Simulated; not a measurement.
# Bi2Cl4Cu2S2, r2SCAN: a self-consistent calculation at fixed positions

Program: an electronic-structure code (development build), plane waves with its own PAW datasets. The cell matches entry 1537244 of the Crystallography Open Database, at 0.983 times its volume per atom.

## Input

Lengths are in Å, energies in eV and positions fractional. Keys for the starting density, mixing and convergence are left out.

```yaml
crystal:
  lattice:
    - [1.97294411, 6.3557731, 0.0]
    - [1.97294411, -6.3557731, 0.0]
    - [0.0, 0.0, -8.54693906]
  atoms:
    - { symbol: Bi, position: [0.2997, 0.7003, 0.75] }
    - { symbol: Bi, position: [0.7003, 0.2997, 0.25] }
    - { symbol: Cl, position: [0.35239, 0.64761, 0.43825] }
    - { symbol: Cl, position: [0.64761, 0.35239, 0.93825] }
    - { symbol: Cl, position: [0.64761, 0.35239, 0.56175] }
    - { symbol: Cl, position: [0.35239, 0.64761, 0.06175] }
    - { symbol: Cu, position: [0.0, 0.0, 0.5] }
    - { symbol: Cu, position: [0.0, 0.0, 0.0] }
    - { symbol: S, position: [0.93727, 0.06273, 0.75] }
    - { symbol: S, position: [0.06273, 0.93727, 0.25] }
kpoints:
  mp_grid: { grid: [5, 5, 2], shift: [0.0, 0.0, 0.0] }
magnetization:
  spin_polarized: false
scf:
  occupations: { method: fermi_dirac }
  lower_state_search: "off"
hamiltonian:
  pseudopotentials: { kind: paw }
  xc: r2scan
basis:
  ecutwfc: 500
```

## Result

- Free energy: -44237.5207 eV per cell, -4423.7521 eV per atom (its zero depends on the PAW datasets)
- Energy extrapolated to zero smearing: -44237.5185 eV per cell
- Valence electrons: 108
- k-points at the start of the run: 18
- Spin: not polarised

Electrons near each atom are the smooth valence density's integral over a sphere (radii in Å: Bi 1.40, Cl 1.28, Cu 1.40, S 1.32). The spheres may overlap, only waves up to 11 Å⁻¹ are summed, and the values aren't ionic charges.

| Atom | Electrons |
|---|---|
| Bi 1 | 12.59 |
| Bi 2 | 12.59 |
| Cl 3 | 6.22 |
| Cl 4 | 6.22 |
| Cl 5 | 6.22 |
| Cl 6 | 6.22 |
| Cu 7 | 18.43 |
| Cu 8 | 18.43 |
| S 9 | 5.43 |
| S 10 | 5.43 |

Long-wave Fourier components of the smooth valence density, as its integral over the cell times exp(-iG·r), in electrons:

| h k l | d, Å | Re | Im |
|---|---|---|---|
| 1 -1 0 | 6.356 | 15.5 | 0.00 |
| 1 -1 1 | 5.100 | -11.7 | 0.00 |
| 1 -1 -1 | 5.100 | 11.7 | 0.00 |
| 0 0 2 | 4.274 | 18.5 | 0.00 |
| 0 1 0 | 3.768 | 21.7 | 0.00 |
| 1 0 0 | 3.768 | 21.7 | 0.00 |
| 1 -1 2 | 3.546 | 37.8 | 0.00 |
| 1 -1 -2 | 3.546 | 37.8 | 0.00 |
| 0 1 1 | 3.448 | -9.39 | 0.00 |
| 0 1 -1 | 3.448 | 9.39 | 0.00 |
| 1 0 1 | 3.448 | 9.39 | 0.00 |
| 1 0 -1 | 3.448 | -9.39 | 0.00 |
| 2 -2 0 | 3.178 | 22.3 | 0.00 |
| 2 -2 1 | 2.979 | 6.71 | 0.00 |

This state isn't known to be the ground state.
